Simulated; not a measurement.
# OC2H5, r2SCAN: a self-consistent calculation at fixed positions

Program: an electronic-structure code (development build), plane waves with its own PAW datasets. The system is an isolated atom, molecule or cluster in a periodic box.

## Input

Lengths are in Å, energies in eV and positions fractional. Keys for the starting density, mixing and convergence are left out.

```yaml
crystal:
  lattice:
    - [11.369974, 0.0, 0.0]
    - [0.0, 10.689525, 0.0]
    - [0.0, 0.0, 11.163517]
  atoms:
    - { symbol: O, position: [0.615311308, 0.484484298, 0.514576375] }
    - { symbol: C, position: [0.503342488, 0.513537203, 0.555756099] }
    - { symbol: C, position: [0.419255004, 0.51416362, 0.448848638], spin: 1.0 }
    - { symbol: H, position: [0.609499735, 0.392829808, 0.497276641] }
    - { symbol: H, position: [0.499220779, 0.607170192, 0.599261857] }
    - { symbol: H, position: [0.47428386, 0.450922591, 0.62397868] }
    - { symbol: H, position: [0.462819684, 0.544656335, 0.37602132] }
    - { symbol: H, position: [0.384688692, 0.421755233, 0.437371841] }
kpoints:
  mp_grid: { grid: [1, 1, 1], shift: [0.0, 0.0, 0.0] }
magnetization:
  spin_polarized: true
scf:
  occupations: { method: gaussian, width: 0.0127 }
hamiltonian:
  pseudopotentials: { kind: paw }
  xc: r2scan
basis:
  ecutwfc: 500
```

## Result

- Free energy: -1149.3288 eV per cell, -143.6661 eV per atom (its zero depends on the PAW datasets)
- Energy extrapolated to zero smearing: -1149.3288 eV per cell
- Valence electrons: 19
- k-points at the start of the run: 1
- Spin: collinear
- Total spin moment of the cell: about 1.0 μB

Electrons near each atom are the smooth valence density's integral over a sphere (radii in Å: O 0.95, C 1.06, H 0.66). The spheres may overlap, only waves up to 11 Å⁻¹ are summed, and the values aren't ionic charges. The spin moments are the program's own, from other spheres that don't overlap.

| Atom | Electrons | Spin moment, μB |
|---|---|---|
| O 1 | 5.98 | 0.03 |
| C 2 | 4.88 | -0.01 |
| C 3 | 4.36 | 0.15 |
| H 4 | 0.98 | 0.00 |
| H 5 | 0.86 | 0.01 |
| H 6 | 0.93 | 0.00 |
| H 7 | 0.99 | 0.00 |
| H 8 | 0.91 | 0.00 |

Long-wave Fourier components of the smooth valence density, as its integral over the cell times exp(-iG·r), in electrons:

| h k l | d, Å | Re | Im |
|---|---|---|---|
| 1 0 0 | 11.370 | -15.8 | 1.73 |
| 0 0 1 | 11.164 | -17.1 | 0.80 |
| 0 1 0 | 10.690 | -17.7 | -0.23 |
| 1 0 1 | 7.966 | 12.9 | -2.81 |
| 1 0 -1 | 7.966 | 15.4 | -1.03 |
| 1 1 0 | 7.788 | 15.3 | -1.75 |
| 1 -1 0 | 7.788 | 14.2 | -1.65 |
| 0 1 1 | 7.721 | 15.9 | -0.37 |
| 0 1 -1 | 7.721 | 16.1 | 1.03 |
| 1 1 1 | 6.387 | -12.5 | 2.62 |
| 1 1 -1 | 6.387 | -15.0 | 1.03 |
| 1 -1 1 | 6.387 | -11.6 | 2.69 |
| 1 -1 -1 | 6.387 | -13.8 | 1.17 |
| 2 0 0 | 5.685 | 8.45 | -1.95 |

This state isn't known to be the ground state.
